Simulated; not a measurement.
# Ti2O6Ba2, PBE +U: a self-consistent calculation at fixed positions

Program: an electronic-structure code (development build), plane waves with its own PAW datasets. The cell matches entry 1525437 of the Crystallography Open Database, at 1.017 times its volume per atom.

## Input

Lengths are in Å, energies in eV and positions fractional. Keys for the starting density, mixing and convergence are left out.

```yaml
crystal:
  lattice:
    - [4.01437875, 0.0, 0.0]
    - [0.0, 8.0287575, 0.0]
    - [0.0, 0.0, 4.04807077]
  atoms:
    - { symbol: Ti, position: [0.5, 0.25, 0.51] }
    - { symbol: Ti, position: [0.5, 0.75, 0.51] }
    - { symbol: O, position: [0.5, 0.0, 0.479] }
    - { symbol: O, position: [0.5, 0.5, 0.479] }
    - { symbol: O, position: [0.0, 0.25, 0.479] }
    - { symbol: O, position: [0.0, 0.75, 0.479] }
    - { symbol: O, position: [0.5, 0.25, 0.978] }
    - { symbol: O, position: [0.5, 0.75, 0.978] }
    - { symbol: Ba, position: [0.0, 0.0, 0.0] }
    - { symbol: Ba, position: [0.0, 0.5, 0.0] }
kpoints:
  mp_grid: { grid: [5, 3, 5], shift: [0.0, 0.0, 0.0] }
magnetization:
  spin_polarized: true
scf:
  occupations: { method: fermi_dirac }
hamiltonian:
  pseudopotentials: { kind: paw }
  xc: pbe
  hubbard:
    projectors: all-electron-ortho-atomic
    sites: [{ species: Ti, l: d, u_eff: 1.66 }]
basis:
  ecutwfc: 420
```

## Result

- Free energy: -20316.2389 eV per cell, -2031.6239 eV per atom (its zero depends on the PAW datasets)
- Energy extrapolated to zero smearing: -20316.2389 eV per cell
- Valence electrons: 80
- k-points at the start of the run: 18
- Spin: collinear, with every site's spin moment under 0.01 μB

Electrons near each atom are the smooth valence density's integral over a sphere (radii in Å: Ti 1.40, O 0.95, Ba 1.40). The spheres may overlap, only waves up to 11 Å⁻¹ are summed, and the values aren't ionic charges.

| Atom | Electrons |
|---|---|
| Ti 1 | 11.62 |
| Ti 2 | 11.62 |
| O 3 | 5.70 |
| O 4 | 5.70 |
| O 5 | 5.70 |
| O 6 | 5.70 |
| O 7 | 5.71 |
| O 8 | 5.71 |
| Ba 9 | 7.45 |
| Ba 10 | 7.45 |

Long-wave Fourier components of the smooth valence density, as its integral over the cell times exp(-iG·r), in electrons:

| h k l | d, Å | Re | Im |
|---|---|---|---|
| 0 0 1 | 4.048 | -16.9 | -0.18 |
| 0 2 0 | 4.014 | -17.0 | 0.00 |
| 1 0 0 | 4.014 | -17.0 | 0.00 |
| 0 2 1 | 2.850 | 11.2 | -2.12 |
| 0 2 -1 | 2.850 | 11.2 | 2.12 |
| 1 0 1 | 2.850 | 11.2 | -2.12 |
| 1 0 -1 | 2.850 | 11.2 | 2.12 |
| 1 2 0 | 2.839 | 11.1 | 0.00 |
| 1 -2 0 | 2.839 | 11.1 | 0.00 |
| 1 2 1 | 2.324 | 14.1 | 3.70 |
| 1 2 -1 | 2.324 | 14.1 | -3.70 |
| 1 -2 1 | 2.324 | 14.1 | 3.70 |
| 1 -2 -1 | 2.324 | 14.1 | -3.70 |
| 0 0 2 | 2.024 | 29.4 | 3.76 |

This state isn't known to be the ground state.
